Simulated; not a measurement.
# SrF6Cr, r2SCAN: a self-consistent calculation at fixed positions

Program: an electronic-structure code (development build), plane waves with its own PAW datasets. The cell matches entry 1525279 of the Crystallography Open Database, at 0.992 times its volume per atom.

## Input

Lengths are in Å, energies in eV and positions fractional. Keys for the starting density, mixing and convergence are left out.

```yaml
crystal:
  lattice:
    - [3.54446017, 2.04639351, 2.28120838]
    - [-3.54446017, 2.04639351, 2.28120838]
    - [0.0, -4.09278701, 2.28120838]
  atoms:
    - { symbol: Sr, position: [0.5, 0.5, 0.5] }
    - { symbol: F, position: [0.263, 0.888, 0.263] }
    - { symbol: F, position: [0.263, 0.263, 0.888] }
    - { symbol: F, position: [0.888, 0.263, 0.263] }
    - { symbol: F, position: [0.737, 0.112, 0.737] }
    - { symbol: F, position: [0.112, 0.737, 0.737] }
    - { symbol: F, position: [0.737, 0.737, 0.112] }
    - { symbol: Cr, position: [0.0, 0.0, 0.0] }
kpoints:
  mp_grid: { grid: [4, 4, 4], shift: [0.0, 0.0, 0.0] }
magnetization:
  spin_polarized: true
scf:
  occupations: { method: tetrahedron }
hamiltonian:
  pseudopotentials: { kind: paw }
  xc: r2scan
basis:
  ecutwfc: 500
```

## Result

- Free energy: -11805.2992 eV per cell, -1475.6624 eV per atom (its zero depends on the PAW datasets)
- Valence electrons: 66
- k-points at the start of the run: 36 (the crystal's symmetry wasn't imposed)
- Spin: collinear
- Total spin moment of the cell: about 2.0 μB

Electrons near each atom are the smooth valence density's integral over a sphere (radii in Å: Sr 1.40, F 0.96, Cr 1.40). The spheres may overlap, only waves up to 11 Å⁻¹ are summed, and the values aren't ionic charges. The spin moments are the program's own, from other spheres that don't overlap.

| Atom | Electrons | Spin moment, μB |
|---|---|---|
| Sr 1 | 7.92 | 0.00 |
| F 2 | 6.77 | 0.03 |
| F 3 | 6.76 | 0.01 |
| F 4 | 6.76 | 0.01 |
| F 5 | 6.77 | 0.03 |
| F 6 | 6.76 | 0.01 |
| F 7 | 6.76 | 0.01 |
| Cr 8 | 15.61 | 1.58 |

Long-wave Fourier components of the smooth valence density, as its integral over the cell times exp(-iG·r), in electrons:

| h k l | d, Å | Re | Im |
|---|---|---|---|
| 0 1 0 | 4.570 | 12.2 | 0.00 |
| 1 0 0 | 4.570 | 12.1 | 0.00 |
| 0 0 1 | 4.570 | 12.1 | 0.00 |
| 1 -1 0 | 3.545 | 10.5 | 0.00 |
| 1 0 -1 | 3.545 | 10.5 | 0.00 |
| 0 1 -1 | 3.545 | 10.5 | 0.00 |
| 0 1 1 | 2.989 | 15.7 | 0.00 |
| 1 0 1 | 2.989 | 15.6 | 0.00 |
| 1 1 0 | 2.989 | 15.7 | 0.00 |
| 1 -1 1 | 2.801 | 13.7 | 0.00 |
| 1 -1 -1 | 2.801 | 13.7 | 0.00 |
| 1 1 -1 | 2.801 | 13.7 | 0.00 |
| 0 2 0 | 2.285 | -5.88 | 0.00 |
| 2 0 0 | 2.285 | -5.97 | 0.00 |

This state isn't known to be the ground state.
